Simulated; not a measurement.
# Rb3S6, a composed functional: a self-consistent calculation at fixed positions

Program: an electronic-structure code (development build), plane waves with its own PAW datasets. The cell is a crystal's, with a point defect. It was generated, and needn't be a real material.

## Input

Lengths are in Å, energies in eV and positions fractional. Keys for the starting density, mixing and convergence are left out.

```yaml
crystal:
  lattice:
    - [4.006814, 5.401862, 0.083915]
    - [3.785713, -5.24189, -0.10475]
    - [0.021156, -0.138606, -8.064971]
  atoms:
    - { symbol: Rb, position: [0.115693, 0.916043, 0.050525] }
    - { symbol: S, position: [0.795218, 0.201817, 0.000565] }
    - { symbol: S, position: [0.213654, 0.787454, 0.510711] }
    - { symbol: S, position: [0.051001, 0.369979, 0.149623] }
    - { symbol: S, position: [0.905264, 0.603474, 0.671196] }
    - { symbol: S, position: [0.595276, 0.919614, 0.157302] }
    - { symbol: S, position: [0.391311, 0.07324, 0.65167] }
    - { symbol: Rb, position: [0.580545, 0.439278, 0.351818] }
    - { symbol: Rb, position: [0.414752, 0.595064, 0.821406] }
kpoints:
  mp_grid: { grid: [3, 3, 3], shift: [0.0, 0.0, 0.5] }
magnetization:
  spin_polarized: false
scf:
  occupations: { method: gaussian, width: 0.0676 }
  lower_state_search: "off"
hamiltonian:
  pseudopotentials: { kind: paw }
  xc:
    exchange: { pbe: { weight: 1.0, kappa: 0.509, mu: 0.1577 } }
    correlation: lda
basis:
  ecutwfc: 420
```

## Result

- Free energy: -15238.6302 eV per cell, -1693.1811 eV per atom (its zero depends on the PAW datasets)
- Energy extrapolated to zero smearing: -15238.6106 eV per cell
- Valence electrons: 63
- k-points at the start of the run: 14
- Spin: not polarised

Electrons near each atom are the smooth valence density's integral over a sphere (radii in Å: Rb 1.40, S 1.32). The spheres may overlap, only waves up to 11 Å⁻¹ are summed, and the values aren't ionic charges.

| Atom | Electrons |
|---|---|
| Rb 1 | 7.46 |
| S 2 | 5.25 |
| S 3 | 5.10 |
| S 4 | 5.30 |
| S 5 | 5.06 |
| S 6 | 5.18 |
| S 7 | 5.18 |
| Rb 8 | 7.44 |
| Rb 9 | 7.45 |

Long-wave Fourier components of the smooth valence density, as its integral over the cell times exp(-iG·r), in electrons:

| h k l | d, Å | Re | Im |
|---|---|---|---|
| 0 0 1 | 8.061 | 6.52 | -0.99 |
| 1 0 0 | 6.410 | -3.59 | -4.08 |
| 0 1 0 | 6.162 | -2.13 | 4.64 |
| 1 -1 0 | 5.316 | -6.31 | -5.15 |
| 1 0 -1 | 5.057 | 0.96 | 3.75 |
| 1 0 1 | 4.979 | 12.0 | 0.19 |
| 0 1 1 | 4.957 | 0.44 | -5.40 |
| 0 1 -1 | 4.837 | 12.4 | -0.62 |
| 1 -1 -1 | 4.511 | -2.00 | 13.4 |
| 1 -1 1 | 4.368 | 2.68 | 10.8 |
| 0 0 2 | 4.031 | 0.82 | -8.17 |
| 1 1 0 | 3.894 | 8.86 | -4.14 |
| 1 1 1 | 3.515 | 2.57 | -2.29 |
| 1 1 -1 | 3.497 | 4.83 | 0.14 |

This state isn't known to be the ground state.
